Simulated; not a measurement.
# Sn4Cu4Er4, a composed functional: a self-consistent calculation at fixed positions

Program: an electronic-structure code (development build), plane waves with its own PAW datasets. The cell is a known structure type with other elements put in, at an estimated volume. It was generated, and needn't be a real material.

## Input

Lengths are in Å, energies in eV and positions fractional. Keys for the starting density, mixing and convergence are left out.

```yaml
crystal:
  lattice:
    - [7.23153898, 0.0, 0.0]
    - [0.0, 4.57800592, 0.0]
    - [0.0, 0.0, 7.58181322]
  atoms:
    - { symbol: Sn, position: [0.756, 0.25, 0.623] }
    - { symbol: Sn, position: [0.744, 0.75, 0.123] }
    - { symbol: Sn, position: [0.256, 0.25, 0.877] }
    - { symbol: Sn, position: [0.244, 0.75, 0.377] }
    - { symbol: Cu, position: [0.142, 0.25, 0.561] }
    - { symbol: Cu, position: [0.358, 0.75, 0.061] }
    - { symbol: Cu, position: [0.642, 0.25, 0.939] }
    - { symbol: Cu, position: [0.858, 0.75, 0.439] }
    - { symbol: Er, position: [0.021, 0.25, 0.18] }
    - { symbol: Er, position: [0.479, 0.75, 0.68] }
    - { symbol: Er, position: [0.521, 0.25, 0.32] }
    - { symbol: Er, position: [0.979, 0.75, 0.82] }
kpoints:
  mp_grid: { grid: [3, 4, 3], shift: [0.0, 0.5, 0.5] }
magnetization:
  spin_polarized: false
scf:
  occupations: { method: fermi_dirac }
  lower_state_search: "off"
hamiltonian:
  pseudopotentials: { kind: paw }
  xc:
    exchange: { pbe: { weight: 1.0, kappa: 0.736, mu: 0.1134 } }
    correlation: pbesol
basis:
  ecutwfc: 420
```

## Result

- Free energy: -97933.8557 eV per cell, -8161.1546 eV per atom (its zero depends on the PAW datasets)
- Energy extrapolated to zero smearing: -97932.7229 eV per cell
- Valence electrons: 220
- k-points at the start of the run: 8
- Spin: not polarised

Electrons near each atom are the smooth valence density's integral over a sphere (radii in Å: Sn 1.40, Cu 1.40, Er 1.40). The spheres may overlap, only waves up to 11 Å⁻¹ are summed, and the values aren't ionic charges.

| Atom | Electrons |
|---|---|
| Sn 1 | 12.50 |
| Sn 2 | 12.50 |
| Sn 3 | 12.50 |
| Sn 4 | 12.50 |
| Cu 5 | 18.48 |
| Cu 6 | 18.48 |
| Cu 7 | 18.48 |
| Cu 8 | 18.48 |
| Er 9 | 20.05 |
| Er 10 | 20.05 |
| Er 11 | 20.05 |
| Er 12 | 20.05 |

Long-wave Fourier components of the smooth valence density, as the integral over the cell of the density times exp(-iG·r), in electrons:

| h k l | d, Å | Re | Im |
|---|---|---|---|
| 1 0 1 | 5.233 | -9.78 | 0.00 |
| 1 0 -1 | 5.233 | -9.78 | 0.00 |
| 0 1 1 | 3.919 | -8.87 | 0.00 |
| 0 1 -1 | 3.919 | 8.87 | 0.00 |
| 0 0 2 | 3.791 | 4.77 | 0.00 |
| 2 0 0 | 3.616 | 11.4 | 0.00 |
| 1 1 1 | 3.446 | 14.9 | 0.00 |
| 1 1 -1 | 3.446 | 14.9 | 0.00 |
| 1 -1 1 | 3.446 | -14.9 | 0.00 |
| 1 -1 -1 | 3.446 | -14.9 | 0.00 |
| 1 0 2 | 3.357 | -3.43 | 0.00 |
| 1 0 -2 | 3.357 | 3.43 | 0.00 |
| 2 0 1 | 3.264 | 5.75 | 0.00 |
| 2 0 -1 | 3.264 | -5.75 | 0.00 |

This state isn't known to be the ground state. Spin polarisation was switched off, and a magnetic state may lie much lower.
